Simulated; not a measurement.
# Ge4Ti4Y4, PBE: a self-consistent calculation at fixed positions

Program: an electronic-structure code (development build), plane waves with its own PAW datasets. The cell is strained, with displaced atoms. It was generated, and needn't be a real material.

## Input

Lengths are in Å, energies in eV and positions fractional. Keys for the starting density, mixing and convergence are left out.

```yaml
crystal:
  lattice:
    - [0.008816, 8.274716, -0.078356]
    - [4.098545, 0.004408, -0.008322]
    - [2.062748, -1.992657, -7.807917]
  atoms:
    - { symbol: Ge, position: [0.928598, 0.13112, 0.73199] }
    - { symbol: Ge, position: [0.435586, 0.137768, 0.728446] }
    - { symbol: Ge, position: [0.570812, 0.869677, 0.276524] }
    - { symbol: Ge, position: [0.079033, 0.866424, 0.280052] }
    - { symbol: Ti, position: [0.250492, 0.020164, 0.997523] }
    - { symbol: Ti, position: [0.761973, 0.987221, 0.002793] }
    - { symbol: Ti, position: [0.996323, 0.509535, 0.998275] }
    - { symbol: Ti, position: [0.50375, 0.505572, 0.995214] }
    - { symbol: "Y", position: [0.834644, 0.339945, 0.332821] }
    - { symbol: "Y", position: [0.329203, 0.338749, 0.325502] }
    - { symbol: "Y", position: [0.667659, 0.670863, 0.667814] }
    - { symbol: "Y", position: [0.176289, 0.670354, 0.663817] }
kpoints:
  mp_grid: { grid: [3, 5, 3], shift: [0.0, 0.0, 0.0] }
magnetization:
  spin_polarized: false
scf:
  occupations: { method: fermi_dirac }
  lower_state_search: "off"
hamiltonian:
  pseudopotentials: { kind: paw }
  xc: pbe
basis:
  ecutwfc: 420
```

## Result

- Free energy: -42580.7030 eV per cell, -3548.3919 eV per atom (its zero depends on the PAW datasets)
- Energy extrapolated to zero smearing: -42580.4149 eV per cell
- Valence electrons: 148
- k-points at the start of the run: 23
- Spin: not polarised

Electrons near each atom are the smooth valence density's integral over a sphere (radii in Å: Ge 1.40, Ti 1.40, Y 1.40). The spheres may overlap, only waves up to 11 Å⁻¹ are summed, and the values aren't ionic charges.

| Atom | Electrons |
|---|---|
| Ge 1 | 13.04 |
| Ge 2 | 13.06 |
| Ge 3 | 13.01 |
| Ge 4 | 13.06 |
| Ti 5 | 10.72 |
| Ti 6 | 10.76 |
| Ti 7 | 10.76 |
| Ti 8 | 10.72 |
| Y 9 | 8.88 |
| Y 10 | 8.90 |
| Y 11 | 8.90 |
| Y 12 | 8.87 |

Long-wave Fourier components of the smooth valence density, as its integral over the cell times exp(-iG·r), in electrons:

| h k l | d, Å | Re | Im |
|---|---|---|---|
| 1 0 0 | 8.036 | 0.07 | -0.01 |
| 0 0 1 | 7.822 | 17.2 | 0.34 |
| 1 0 -1 | 6.423 | 1.64 | 1.44 |
| 1 0 1 | 5.037 | -0.26 | 0.17 |
| 2 0 0 | 4.018 | 12.9 | 0.55 |
| 2 0 -1 | 3.981 | 17.2 | 1.01 |
| 0 1 1 | 3.969 | 14.2 | -0.70 |
| 0 1 0 | 3.961 | 15.7 | 0.64 |
| 0 0 2 | 3.911 | -21.7 | 2.52 |
| 1 0 -2 | 3.902 | 1.23 | -0.34 |
| 1 1 0 | 3.646 | -0.62 | 0.12 |
| 1 -1 -1 | 3.643 | 2.99 | -1.25 |
| 1 1 1 | 3.480 | -2.01 | 0.83 |
| 1 -1 0 | 3.467 | 1.55 | -0.30 |

This state isn't known to be the ground state.
